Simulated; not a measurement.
# OH2, PBE: a self-consistent calculation at fixed positions

Program: an electronic-structure code (development build), plane waves with its own PAW datasets. The system is an isolated atom, molecule or cluster in a periodic box.

## Input

Lengths are in Å, energies in eV and positions fractional. Keys for the starting density, mixing and convergence are left out.

```yaml
crystal:
  lattice:
    - [11.822032, 0.0, 0.0]
    - [0.0, 11.020791, 0.0]
    - [0.0, 0.0, 12.177611]
  atoms:
    - { symbol: O, position: [0.459420951, 0.507177932, 0.525584482] }
    - { symbol: H, position: [0.540579049, 0.493891058, 0.553993865] }
    - { symbol: H, position: [0.469610337, 0.492822068, 0.446006135] }
kpoints:
  mp_grid: { grid: [1, 1, 1], shift: [0.0, 0.0, 0.0] }
magnetization:
  spin_polarized: false
scf:
  occupations: { method: fixed }
  lower_state_search: "off"
hamiltonian:
  pseudopotentials: { kind: paw }
  xc: pbe
basis:
  ecutwfc: 420
```

## Result

- Free energy: -599.1354 eV per cell, -199.7118 eV per atom (its zero depends on the PAW datasets)
- Valence electrons: 8
- k-points at the start of the run: 1
- Spin: not polarised

Electrons near each atom are the smooth valence density's integral over a sphere (radii in Å: O 0.95, H 0.66). The spheres may overlap, only waves up to 11 Å⁻¹ are summed, and the values aren't ionic charges.

| Atom | Electrons |
|---|---|
| O 1 | 5.87 |
| H 2 | 0.91 |
| H 3 | 1.00 |

Long-wave Fourier components of the smooth valence density, as its integral over the cell times exp(-iG·r), in electrons:

| h k l | d, Å | Re | Im |
|---|---|---|---|
| 0 0 1 | 12.178 | -7.66 | 1.03 |
| 1 0 0 | 11.822 | -7.56 | -1.58 |
| 0 1 0 | 11.021 | -7.73 | 0.23 |
| 1 0 1 | 8.482 | 7.41 | 0.55 |
| 1 0 -1 | 8.482 | 7.06 | 2.49 |
| 0 1 1 | 8.171 | 7.37 | -1.23 |
| 0 1 -1 | 8.171 | 7.45 | 0.77 |
| 1 1 0 | 8.061 | 7.37 | 1.31 |
| 1 -1 0 | 8.061 | 7.24 | 1.75 |
| 1 1 1 | 6.722 | -7.19 | -0.31 |
| 1 1 -1 | 6.722 | -6.93 | -2.21 |
| 1 -1 1 | 6.722 | -7.15 | -0.76 |
| 1 -1 -1 | 6.722 | -6.73 | -2.61 |
| 0 0 2 | 6.089 | 6.72 | -1.90 |

This state isn't known to be the ground state.
